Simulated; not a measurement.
# Se6PdTa2, PBE: a self-consistent calculation at fixed positions

Program: an electronic-structure code (development build), plane waves with its own PAW datasets. The cell is a known structure type with other elements put in, then strained and with its atoms displaced. It was generated, and needn't be a real material.

## Input

Lengths are in Å, energies in eV and positions fractional. Keys for the starting density, mixing and convergence are left out.

```yaml
crystal:
  lattice:
    - [0.035268, 3.448033, 0.035027]
    - [6.172175, -1.660491, -0.104573]
    - [-1.501309, 1.610867, -9.548721]
  atoms:
    - { symbol: Se, position: [0.012424, 0.780802, 0.762837] }
    - { symbol: Se, position: [0.9983, 0.219523, 0.243587] }
    - { symbol: Pd, position: [0.984819, 0.99033, 0.007456] }
    - { symbol: Se, position: [0.77087, 0.682459, 0.132633] }
    - { symbol: Se, position: [0.190291, 0.304953, 0.865573] }
    - { symbol: Ta, position: [0.293134, 0.913014, 0.320844] }
    - { symbol: Ta, position: [0.684498, 0.078353, 0.701119] }
    - { symbol: Se, position: [0.333162, 0.214048, 0.53713] }
    - { symbol: Se, position: [0.680251, 0.761134, 0.453296] }
kpoints:
  mp_grid: { grid: [5, 3, 2], shift: [0.0, 0.0, 0.5] }
magnetization:
  spin_polarized: false
scf:
  occupations: { method: fermi_dirac }
  lower_state_search: "off"
hamiltonian:
  pseudopotentials: { kind: paw }
  xc: pbe
basis:
  ecutwfc: 420
```

## Result

- Free energy: -59656.9228 eV per cell, -6628.5470 eV per atom (its zero depends on the PAW datasets)
- Energy extrapolated to zero smearing: -59656.8869 eV per cell
- Valence electrons: 140
- k-points at the start of the run: 15
- Spin: not polarised

Electrons near each atom are the smooth valence density's integral over a sphere (radii in Å: Se 1.40, Pd 1.40, Ta 1.40). The spheres may overlap, only waves up to 11 Å⁻¹ are summed, and the values aren't ionic charges.

| Atom | Electrons |
|---|---|
| Se 1 | 15.04 |
| Se 2 | 14.97 |
| Pd 3 | 17.34 |
| Se 4 | 15.05 |
| Se 5 | 15.09 |
| Ta 6 | 11.28 |
| Ta 7 | 11.20 |
| Se 8 | 15.23 |
| Se 9 | 15.30 |

Long-wave Fourier components of the smooth valence density, as its integral over the cell times exp(-iG·r), in electrons:

| h k l | d, Å | Re | Im |
|---|---|---|---|
| 0 0 1 | 9.585 | 1.14 | -1.01 |
| 0 1 0 | 6.126 | 33.5 | 1.38 |
| 0 1 -1 | 5.532 | -10.2 | -0.75 |
| 0 1 1 | 4.857 | 6.49 | 1.53 |
| 0 0 2 | 4.793 | -5.30 | 2.97 |
| 0 1 -2 | 4.067 | 0.49 | 0.87 |
| 0 1 2 | 3.538 | 4.94 | 1.50 |
| 1 0 0 | 3.317 | 25.7 | 1.21 |
| 1 -1 1 | 3.266 | 18.2 | 0.26 |
| 1 0 1 | 3.252 | 39.6 | 2.84 |
| 1 -1 0 | 3.245 | 41.6 | -0.86 |
| 0 0 3 | 3.195 | -13.8 | -5.83 |
| 0 2 0 | 3.063 | -38.5 | -2.68 |
| 0 2 -1 | 3.046 | 24.8 | 2.88 |

This state isn't known to be the ground state.
